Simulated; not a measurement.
# La2Se6Yb2, PBE: a self-consistent calculation at fixed positions

Program: an electronic-structure code (development build), plane waves with its own PAW datasets. The cell matches entry 1532898 of the Crystallography Open Database, at 0.994 times its volume per atom.

## Input

Lengths are in Å, energies in eV and positions fractional. Keys for the starting density, mixing and convergence are left out.

```yaml
crystal:
  lattice:
    - [4.052732, 0.0, 0.0]
    - [2.026366, -6.532705, 0.0]
    - [0.0, 0.0, -9.910314]
  atoms:
    - { symbol: La, position: [0.74759, 0.50482, 0.75] }
    - { symbol: La, position: [0.25241, 0.49518, 0.25] }
    - { symbol: Se, position: [0.0831, 0.8338, 0.75] }
    - { symbol: Se, position: [0.9169, 0.1662, 0.25] }
    - { symbol: Yb, position: [0.0, 0.0, 0.0] }
    - { symbol: Yb, position: [0.0, 0.0, 0.5] }
    - { symbol: Se, position: [0.35719, 0.28562, 0.9393] }
    - { symbol: Se, position: [0.64281, 0.71438, 0.4393] }
    - { symbol: Se, position: [0.64281, 0.71438, 0.0607] }
    - { symbol: Se, position: [0.35719, 0.28562, 0.5607] }
kpoints:
  mp_grid: { grid: [5, 3, 2], shift: [0.0, 0.0, 0.5] }
magnetization:
  spin_polarized: false
scf:
  occupations: { method: fermi_dirac }
  lower_state_search: "off"
hamiltonian:
  pseudopotentials: { kind: paw }
  xc: pbe
basis:
  ecutwfc: 420
```

## Result

- Free energy: -72922.5438 eV per cell, -7292.2544 eV per atom (its zero depends on the PAW datasets)
- Energy extrapolated to zero smearing: -72922.3439 eV per cell
- Valence electrons: 166
- k-points at the start of the run: 8
- Spin: not polarised

Electrons near each atom are the smooth valence density's integral over a sphere (radii in Å: La 1.40, Se 1.40, Yb 1.40). The spheres may overlap, only waves up to 11 Å⁻¹ are summed, and the values aren't ionic charges.

| Atom | Electrons |
|---|---|
| La 1 | 8.15 |
| La 2 | 8.15 |
| Se 3 | 15.18 |
| Se 4 | 15.18 |
| Yb 5 | 22.07 |
| Yb 6 | 22.07 |
| Se 7 | 15.08 |
| Se 8 | 15.08 |
| Se 9 | 15.08 |
| Se 10 | 15.08 |

Long-wave Fourier components of the smooth valence density, as its integral over the cell times exp(-iG·r), in electrons:

| h k l | d, Å | Re | Im |
|---|---|---|---|
| 0 1 0 | 6.533 | 28.1 | 0.00 |
| 0 1 1 | 5.454 | -4.44 | 0.00 |
| 0 1 -1 | 5.454 | 4.44 | 0.00 |
| 0 0 2 | 4.955 | 38.5 | 0.00 |
| 0 1 2 | 3.948 | 28.2 | 0.00 |
| 0 1 -2 | 3.948 | 28.2 | 0.00 |
| 1 0 0 | 3.871 | 27.3 | 0.00 |
| 1 1 0 | 3.871 | 27.3 | 0.00 |
| 1 0 1 | 3.606 | 15.9 | 0.00 |
| 1 0 -1 | 3.606 | -15.9 | 0.00 |
| 1 1 1 | 3.606 | -15.9 | 0.00 |
| 1 1 -1 | 3.606 | 15.9 | 0.00 |
| 0 2 0 | 3.266 | -9.47 | 0.00 |
| 0 2 1 | 3.102 | -26.1 | 0.00 |

This state isn't known to be the ground state.
